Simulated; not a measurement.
# Tb4Ga4, PBE +U: a self-consistent calculation at fixed positions

Program: an electronic-structure code (development build), plane waves with its own PAW datasets. The cell matches entry 1523362 of the Crystallography Open Database, at 1.004 times its volume per atom.

## Input

Lengths are in Å, energies in eV and positions fractional. Keys for the starting density, mixing and convergence are left out.

```yaml
crystal:
  lattice:
    - [4.33590126, 0.0, 0.0]
    - [2.16795063, -5.45742768, -4.09557417]
    - [2.16795063, 5.45742768, -4.09557417]
  atoms:
    - { symbol: Tb, position: [0.125, 0.734, 0.016], spin: 6.0 }
    - { symbol: Tb, position: [0.625, 0.234, 0.516], spin: 6.0 }
    - { symbol: Tb, position: [0.375, 0.766, 0.484], spin: 6.0 }
    - { symbol: Tb, position: [0.875, 0.266, 0.984], spin: 6.0 }
    - { symbol: Ga, position: [0.125, 0.449, 0.301] }
    - { symbol: Ga, position: [0.625, 0.949, 0.801] }
    - { symbol: Ga, position: [0.375, 0.051, 0.199] }
    - { symbol: Ga, position: [0.875, 0.551, 0.699] }
kpoints:
  mp_grid: { grid: [5, 3, 3], shift: [0.0, 0.5, 0.5] }
magnetization:
  spin_polarized: true
scf:
  occupations: { method: fermi_dirac }
hamiltonian:
  pseudopotentials: { kind: paw }
  xc: pbe
  hubbard:
    projectors: all-electron-ortho-atomic
    sites: [{ species: Tb, l: f, u_eff: 3.87 }]
basis:
  ecutwfc: 420
```

## Result

- Free energy: -54910.7914 eV per cell, -6863.8489 eV per atom (its zero depends on the PAW datasets)
- Energy extrapolated to zero smearing: -54910.6860 eV per cell
- Valence electrons: 128
- k-points at the start of the run: 16
- Spin: collinear
- Total spin moment of the cell: about 25.8 μB

Electrons near each atom are the smooth valence density's integral over a sphere (radii in Å: Tb 1.40, Ga 1.40). The spheres may overlap, only waves up to 11 Å⁻¹ are summed, and the values aren't ionic charges. The spin moments are the program's own, from other spheres that don't overlap.

| Atom | Electrons | Spin moment, μB |
|---|---|---|
| Tb 1 | 16.69 | 6.16 |
| Tb 2 | 16.69 | 6.16 |
| Tb 3 | 16.69 | 6.16 |
| Tb 4 | 16.69 | 6.16 |
| Ga 5 | 12.24 | -0.01 |
| Ga 6 | 12.24 | -0.01 |
| Ga 7 | 12.24 | -0.01 |
| Ga 8 | 12.24 | -0.01 |

Long-wave Fourier components of the smooth valence density, as its integral over the cell times exp(-iG·r), in electrons:

| h k l | d, Å | Re | Im |
|---|---|---|---|
| 0 1 -1 | 5.457 | 14.9 | 0.00 |
| 1 0 1 | 4.030 | -2.27 | 0.00 |
| 1 1 0 | 4.030 | -2.27 | 0.00 |
| 0 0 2 | 3.276 | 17.0 | 0.00 |
| 0 2 0 | 3.276 | -17.0 | 0.00 |
| 1 0 -1 | 2.872 | 50.2 | 0.00 |
| 1 1 2 | 2.872 | 50.2 | 0.00 |
| 1 2 1 | 2.872 | -50.2 | 0.00 |
| 1 -1 0 | 2.872 | -50.2 | 0.00 |
| 1 2 -1 | 2.787 | -44.2 | 0.00 |
| 1 -1 2 | 2.787 | -44.2 | 0.00 |
| 0 2 -2 | 2.729 | -49.0 | 0.00 |
| 1 -2 1 | 2.304 | -46.8 | 0.00 |
| 1 0 3 | 2.304 | 46.8 | 0.00 |

This state isn't known to be the ground state. An open f shell has many self-consistent states, and a run often ends in a higher one.
